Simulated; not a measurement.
# Na4V2Br8, a composed functional: a self-consistent calculation at fixed positions

Program: an electronic-structure code (development build), plane waves with its own PAW datasets. The cell is a known structure type with other elements put in, at an estimated volume. It was generated, and needn't be a real material.

## Input

Lengths are in Å, energies in eV and positions fractional. Keys for the starting density, mixing and convergence are left out.

```yaml
crystal:
  lattice:
    - [6.926297, 0.0, 0.0]
    - [0.0, 7.127241, 0.0]
    - [-2.778614, 0.0, 8.223228]
  atoms:
    - { symbol: Na, position: [0.7748, 0.245, 0.5726] }
    - { symbol: Na, position: [0.2252, 0.745, 0.4274] }
    - { symbol: Na, position: [0.7087, 0.245, 0.0467] }
    - { symbol: Na, position: [0.2913, 0.745, 0.9533] }
    - { symbol: V, position: [0.2804, 0.2573, 0.205] }
    - { symbol: V, position: [0.7196, 0.7573, 0.795] }
    - { symbol: Br, position: [0.1029, 0.2691, 0.9307] }
    - { symbol: Br, position: [0.8971, 0.7691, 0.0693] }
    - { symbol: Br, position: [0.0769, 0.2656, 0.3676] }
    - { symbol: Br, position: [0.9231, 0.7656, 0.6324] }
    - { symbol: Br, position: [0.4929, 0.99821, 0.2618] }
    - { symbol: Br, position: [0.5071, 0.49821, 0.7382] }
    - { symbol: Br, position: [0.5093, 0.5046, 0.2681] }
    - { symbol: Br, position: [0.4907, 0.0046, 0.7319] }
kpoints:
  mp_grid: { grid: [3, 3, 3], shift: [0.0, 0.0, 0.5] }
magnetization:
  spin_polarized: false
scf:
  occupations: { method: fermi_dirac, width: 0.0133 }
  lower_state_search: "off"
hamiltonian:
  pseudopotentials: { kind: paw }
  xc:
    exchange: { pbe: { weight: 1.0, kappa: 0.647, mu: 0.1129 } }
    correlation: pbesol
basis:
  ecutwfc: 420
```

## Result

- Free energy: -33504.6016 eV per cell, -2393.1858 eV per atom (its zero depends on the PAW datasets)
- Energy extrapolated to zero smearing: -33504.5910 eV per cell
- Valence electrons: 118
- k-points at the start of the run: 10
- Spin: not polarised

Electrons near each atom are the smooth valence density's integral over a sphere (radii in Å: Na 1.40, V 1.40, Br 1.40). The spheres may overlap, only waves up to 11 Å⁻¹ are summed, and the values aren't ionic charges.

| Atom | Electrons |
|---|---|
| Na 1 | 8.12 |
| Na 2 | 8.12 |
| Na 3 | 8.14 |
| Na 4 | 8.14 |
| V 5 | 12.60 |
| V 6 | 12.60 |
| Br 7 | 6.15 |
| Br 8 | 6.15 |
| Br 9 | 6.16 |
| Br 10 | 6.16 |
| Br 11 | 6.16 |
| Br 12 | 6.16 |
| Br 13 | 6.16 |
| Br 14 | 6.16 |

Long-wave Fourier components of the smooth valence density, as its integral over the cell times exp(-iG·r), in electrons:

| h k l | d, Å | Re | Im |
|---|---|---|---|
| 0 0 1 | 8.223 | 8.32 | 0.00 |
| 1 0 0 | 6.562 | -9.72 | 0.00 |
| 1 0 -1 | 6.184 | 21.2 | 0.00 |
| 0 1 1 | 5.386 | -21.8 | 1.24 |
| 0 1 -1 | 5.386 | 21.8 | -1.24 |
| 1 1 0 | 4.827 | -1.73 | 2.05 |
| 1 -1 0 | 4.827 | 1.73 | 2.05 |
| 1 1 -1 | 4.671 | -9.90 | 0.54 |
| 1 -1 -1 | 4.671 | 9.90 | 0.54 |
| 1 0 1 | 4.478 | -26.4 | 0.00 |
| 1 0 -2 | 4.129 | 5.78 | 0.00 |
| 0 0 2 | 4.112 | -8.17 | 0.00 |
| 1 1 1 | 3.792 | -3.92 | 0.76 |
| 1 -1 1 | 3.792 | 3.92 | 0.76 |

This state isn't known to be the ground state.
